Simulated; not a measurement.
# Ta4Ga10, a composed functional: a self-consistent calculation at fixed positions

Program: an electronic-structure code (development build), plane waves with its own PAW datasets. The cell is a known structure type with other elements put in, at an estimated volume, with no exact symmetry. It was generated, and needn't be a real material.

## Input

Lengths are in Å, energies in eV and positions fractional. Keys for the starting density, mixing and convergence are left out.

```yaml
crystal:
  lattice:
    - [9.18821506, 0.02800419, -0.08654881]
    - [0.02800419, 9.20219909, -0.22262534]
    - [-0.02598983, -0.06685194, 2.7993205]
  atoms:
    - { symbol: Ta, position: [0.312591, 0.830108, 0.534133] }
    - { symbol: Ta, position: [0.190214, 0.316134, 0.516242] }
    - { symbol: Ta, position: [0.671756, 0.186151, 0.528396] }
    - { symbol: Ta, position: [0.825903, 0.691509, 0.516795] }
    - { symbol: Ga, position: [0.295589, 0.56863, 0.010978] }
    - { symbol: Ga, position: [0.433041, 0.298501, 0.990754] }
    - { symbol: Ga, position: [0.69552, 0.447211, 0.029381] }
    - { symbol: Ga, position: [0.547951, 0.713989, 0.976311] }
    - { symbol: Ga, position: [0.801206, 0.942868, 0.002177] }
    - { symbol: Ga, position: [0.940534, 0.210986, 0.003959] }
    - { symbol: Ga, position: [0.208923, 0.06743, 0.010906] }
    - { symbol: Ga, position: [0.048068, 0.800168, 0.016288] }
    - { symbol: Ga, position: [0.491885, 0.995095, 0.009359] }
    - { symbol: Ga, position: [0.025867, 0.500078, 0.039971] }
kpoints:
  mp_grid: { grid: [2, 2, 6], shift: [0.5, 0.5, 0.0] }
magnetization:
  spin_polarized: false
scf:
  occupations: { method: fermi_dirac }
  lower_state_search: "off"
hamiltonian:
  pseudopotentials: { kind: paw }
  xc:
    exchange: { pbe: { weight: 1.0, kappa: 0.941, mu: 0.1384 } }
    correlation: pbe
basis:
  ecutwfc: 420
```

## Result

- Free energy: -76721.9584 eV per cell, -5480.1399 eV per atom (its zero depends on the PAW datasets)
- Energy extrapolated to zero smearing: -76721.8647 eV per cell
- Valence electrons: 182
- k-points at the start of the run: 12
- Spin: not polarised

Electrons near each atom are the smooth valence density's integral over a sphere (radii in Å: Ta 1.40, Ga 1.40). The spheres may overlap, only waves up to 11 Å⁻¹ are summed, and the values aren't ionic charges.

| Atom | Electrons |
|---|---|
| Ta 1 | 11.40 |
| Ta 2 | 11.48 |
| Ta 3 | 11.24 |
| Ta 4 | 11.29 |
| Ga 5 | 12.19 |
| Ga 6 | 12.25 |
| Ga 7 | 12.07 |
| Ga 8 | 12.17 |
| Ga 9 | 12.18 |
| Ga 10 | 12.08 |
| Ga 11 | 12.25 |
| Ga 12 | 12.26 |
| Ga 13 | 12.34 |
| Ga 14 | 12.24 |

Long-wave Fourier components of the smooth valence density, as its integral over the cell times exp(-iG·r), in electrons:

| h k l | d, Å | Re | Im |
|---|---|---|---|
| 0 1 0 | 9.194 | 1.59 | 0.49 |
| 1 0 0 | 9.187 | -0.86 | -4.64 |
| 1 1 0 | 6.516 | -7.49 | 2.37 |
| 1 -1 0 | 6.481 | -4.64 | 0.19 |
| 0 2 0 | 4.597 | -9.52 | 2.77 |
| 2 0 0 | 4.593 | -5.91 | 1.07 |
| 1 2 0 | 4.120 | 2.60 | -2.06 |
| 2 1 0 | 4.118 | -7.63 | 8.37 |
| 1 -2 0 | 4.102 | -4.34 | -1.29 |
| 2 -1 0 | 4.100 | 7.60 | 2.77 |
| 2 2 0 | 3.258 | -17.2 | -1.92 |
| 2 -2 0 | 3.241 | -15.2 | -6.44 |
| 0 3 0 | 3.065 | -1.68 | 2.33 |
| 3 0 0 | 3.062 | 1.22 | 0.28 |

This state isn't known to be the ground state.
